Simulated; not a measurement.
# Lu2Cr2O8, PBE: a self-consistent calculation at fixed positions

Program: an electronic-structure code (development build), plane waves with its own PAW datasets. The cell is disordered. It was generated, and needn't be a real material.

## Input

Lengths are in Å, energies in eV and positions fractional. Keys for the starting density, mixing and convergence are left out.

```yaml
crystal:
  lattice:
    - [5.58813, 0.972388, -0.826335]
    - [-0.120963, 4.965632, -0.041827]
    - [-0.354604, 0.736669, 5.992968]
  atoms:
    - { symbol: Lu, position: [0.187838, 0.813878, 0.921457] }
    - { symbol: Lu, position: [0.649232, 0.765965, 0.594109] }
    - { symbol: Cr, position: [0.534486, 0.357486, 0.256986] }
    - { symbol: Cr, position: [0.952617, 0.331635, 0.0943] }
    - { symbol: O, position: [0.297982, 0.040516, 0.275682] }
    - { symbol: O, position: [0.751863, 0.952885, 0.164454] }
    - { symbol: O, position: [0.174471, 0.901756, 0.496782] }
    - { symbol: O, position: [0.207847, 0.612671, 0.346934] }
    - { symbol: O, position: [0.337191, 0.220571, 0.540625] }
    - { symbol: O, position: [0.899573, 0.138761, 0.455275] }
    - { symbol: O, position: [0.921911, 0.281389, 0.718035] }
    - { symbol: O, position: [0.125023, 0.488588, 0.611593] }
kpoints:
  mp_grid: { grid: [3, 4, 3], shift: [0.0, 0.0, 0.0] }
magnetization:
  spin_polarized: false
scf:
  occupations: { method: fermi_dirac }
  lower_state_search: "off"
hamiltonian:
  pseudopotentials: { kind: paw }
  xc: pbe
basis:
  ecutwfc: 420
```

## Result

- Free energy: -40735.0982 eV per cell, -3394.5915 eV per atom (its zero depends on the PAW datasets)
- Energy extrapolated to zero smearing: -40734.8555 eV per cell
- Valence electrons: 126
- k-points at the start of the run: 19
- Spin: not polarised

Electrons near each atom are the smooth valence density's integral over a sphere (radii in Å: Lu 1.40, Cr 1.40, O 0.95). The spheres may overlap, only waves up to 11 Å⁻¹ are summed, and the values aren't ionic charges.

| Atom | Electrons |
|---|---|
| Lu 1 | 22.68 |
| Lu 2 | 22.58 |
| Cr 3 | 13.01 |
| Cr 4 | 12.86 |
| O 5 | 5.49 |
| O 6 | 5.35 |
| O 7 | 5.43 |
| O 8 | 5.42 |
| O 9 | 5.40 |
| O 10 | 5.41 |
| O 11 | 5.43 |
| O 12 | 5.36 |

Long-wave Fourier components of the smooth valence density, as its integral over the cell times exp(-iG·r), in electrons:

| h k l | d, Å | Re | Im |
|---|---|---|---|
| 0 0 1 | 5.887 | -11.7 | -2.61 |
| 1 0 0 | 5.556 | 7.73 | -8.89 |
| 0 1 0 | 4.861 | 5.82 | 12.7 |
| 1 0 -1 | 4.516 | 17.0 | -20.4 |
| 0 1 1 | 4.048 | -24.4 | 1.93 |
| 1 1 0 | 4.016 | 9.19 | -11.9 |
| 1 0 1 | 3.689 | 18.3 | -5.28 |
| 0 1 -1 | 3.507 | 24.3 | -5.04 |
| 1 -1 0 | 3.382 | -7.66 | 3.51 |
| 1 1 -1 | 3.356 | 12.6 | 7.95 |
| 1 1 1 | 3.280 | 34.3 | -8.09 |
| 1 -1 -1 | 3.263 | -17.4 | -13.0 |
| 0 0 2 | 2.944 | 10.8 | -13.3 |
| 1 0 -2 | 2.847 | -18.7 | -12.9 |

This state isn't known to be the ground state.
